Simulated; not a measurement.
# Hg3Ge2S8K2, PBE: a self-consistent calculation at fixed positions

Program: an electronic-structure code (development build), plane waves with its own PAW datasets. The cell is strained, with displaced atoms. It was generated, and needn't be a real material.

## Input

Lengths are in Å, energies in eV and positions fractional. Keys for the starting density, mixing and convergence are left out.

```yaml
crystal:
  lattice:
    - [4.794877, 4.154127, 0.004856]
    - [4.831482, -4.196134, -0.012419]
    - [0.791412, -0.023322, -9.637226]
  atoms:
    - { symbol: Hg, position: [0.641687, 0.35678, 0.504267] }
    - { symbol: Hg, position: [0.155106, 0.845579, 0.493263] }
    - { symbol: Hg, position: [0.461493, 0.520596, 0.99952] }
    - { symbol: Ge, position: [0.098124, 0.437228, 0.274186] }
    - { symbol: Ge, position: [0.569813, 0.875179, 0.727301] }
    - { symbol: S, position: [0.233512, 0.269061, 0.463765] }
    - { symbol: S, position: [0.717914, 0.770285, 0.540003] }
    - { symbol: S, position: [0.248433, 0.259835, 0.084536] }
    - { symbol: S, position: [0.722249, 0.75254, 0.928141] }
    - { symbol: S, position: [0.75333, 0.396944, 0.252866] }
    - { symbol: S, position: [0.599824, 0.245421, 0.739588] }
    - { symbol: S, position: [0.161157, 0.765243, 0.252573] }
    - { symbol: S, position: [0.257496, 0.833072, 0.748216] }
    - { symbol: K, position: [0.625848, 0.939117, 0.231921] }
    - { symbol: K, position: [0.06074, 0.378876, 0.765191] }
kpoints:
  mp_grid: { grid: [3, 3, 2], shift: [0.5, 0.5, 0.0] }
magnetization:
  spin_polarized: false
scf:
  occupations: { method: fermi_dirac, width: 0.146 }
  lower_state_search: "off"
hamiltonian:
  pseudopotentials: { kind: paw }
  xc: pbe
basis:
  ecutwfc: 420
```

## Result

- Free energy: -60329.7278 eV per cell, -4021.9819 eV per atom (its zero depends on the PAW datasets)
- Energy extrapolated to zero smearing: -60329.7260 eV per cell
- Valence electrons: 154
- k-points at the start of the run: 10
- Spin: not polarised

Electrons near each atom are the smooth valence density's integral over a sphere (radii in Å: Hg 1.40, Ge 1.40, S 1.32, K 1.40). The spheres may overlap, only waves up to 11 Å⁻¹ are summed, and the values aren't ionic charges.

| Atom | Electrons |
|---|---|
| Hg 1 | 18.62 |
| Hg 2 | 18.54 |
| Hg 3 | 18.60 |
| Ge 4 | 13.33 |
| Ge 5 | 13.60 |
| S 6 | 5.32 |
| S 7 | 5.43 |
| S 8 | 5.33 |
| S 9 | 5.33 |
| S 10 | 5.32 |
| S 11 | 5.34 |
| S 12 | 5.39 |
| S 13 | 5.49 |
| K 14 | 7.83 |
| K 15 | 7.83 |

Long-wave Fourier components of the smooth valence density, as its integral over the cell times exp(-iG·r), in electrons:

| h k l | d, Å | Re | Im |
|---|---|---|---|
| 0 0 1 | 9.636 | -22.8 | -0.45 |
| 0 1 0 | 6.325 | -20.8 | 5.89 |
| 1 0 0 | 6.272 | -20.6 | -5.89 |
| 0 1 1 | 5.433 | -24.0 | 14.4 |
| 1 0 1 | 5.384 | -24.3 | -19.4 |
| 0 1 -1 | 5.153 | -6.54 | -11.7 |
| 1 0 -1 | 5.139 | -6.01 | 14.2 |
| 0 0 2 | 4.818 | 8.28 | -0.38 |
| 1 1 0 | 4.797 | 8.96 | -0.35 |
| 1 1 1 | 4.443 | -4.31 | 1.58 |
| 1 -1 0 | 4.175 | -5.57 | 0.71 |
| 1 1 -1 | 4.159 | -21.9 | 1.52 |
| 0 1 2 | 3.944 | -14.2 | -6.02 |
| 1 0 2 | 3.919 | -11.6 | 5.64 |

This state isn't known to be the ground state.
